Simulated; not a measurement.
# HoC2, a composed functional: a self-consistent calculation at fixed positions

Program: an electronic-structure code (development build), plane waves with its own PAW datasets. The cell matches entry 1528325 of the Crystallography Open Database, at 0.984 times its volume per atom.

## Input

Lengths are in Å, energies in eV and positions fractional. Keys for the starting density, mixing and convergence are left out.

```yaml
crystal:
  lattice:
    - [0.0, 3.613505, 0.0]
    - [3.613505, 0.0, 0.0]
    - [1.806753, 1.806753, -3.049548]
  atoms:
    - { symbol: Ho, position: [0.0, 0.0, 0.0] }
    - { symbol: C, position: [0.3957, 0.3957, 0.2086] }
    - { symbol: C, position: [0.6043, 0.6043, 0.7914] }
kpoints:
  mp_grid: { grid: [6, 6, 6], shift: [0.0, 0.0, 0.5] }
magnetization:
  spin_polarized: false
scf:
  occupations: { method: fermi_dirac, width: 0.0422 }
  lower_state_search: "off"
hamiltonian:
  pseudopotentials: { kind: paw }
  xc: { exchange: { b88: 0.81, slater: 0.19 }, correlation: pbe }
basis:
  ecutwfc: 420
```

## Result

- Free energy: -11784.3974 eV per cell, -3928.1325 eV per atom (its zero depends on the PAW datasets)
- Energy extrapolated to zero smearing: -11784.3067 eV per cell
- Valence electrons: 29
- k-points at the start of the run: 28
- Spin: not polarised

Electrons near each atom are the smooth valence density's integral over a sphere (radii in Å: Ho 1.40, C 1.06). The spheres may overlap, only waves up to 11 Å⁻¹ are summed, and the values aren't ionic charges.

| Atom | Electrons |
|---|---|
| Ho 1 | 19.04 |
| C 2 | 4.29 |
| C 3 | 4.29 |

Long-wave Fourier components of the smooth valence density, as its integral over the cell times exp(-iG·r), in electrons:

| h k l | d, Å | Re | Im |
|---|---|---|---|
| 0 1 1 | 3.109 | 10.0 | 0.00 |
| 1 0 1 | 3.109 | 10.0 | 0.00 |
| 0 1 0 | 3.109 | 10.0 | 0.00 |
| 1 0 0 | 3.109 | 10.0 | 0.00 |
| 0 0 1 | 3.050 | 14.7 | 0.00 |
| 1 1 1 | 2.555 | 16.0 | 0.00 |
| 1 -1 0 | 2.555 | 16.0 | 0.00 |
| 1 1 2 | 1.958 | 9.74 | 0.00 |
| 1 -1 1 | 1.958 | 9.74 | 0.00 |
| 1 -1 -1 | 1.958 | 9.74 | 0.00 |
| 1 1 0 | 1.958 | 9.74 | 0.00 |
| 0 2 1 | 1.807 | 10.1 | 0.00 |
| 2 0 1 | 1.807 | 10.1 | 0.00 |
| 0 1 2 | 1.772 | 8.51 | 0.00 |

This state isn't known to be the ground state.
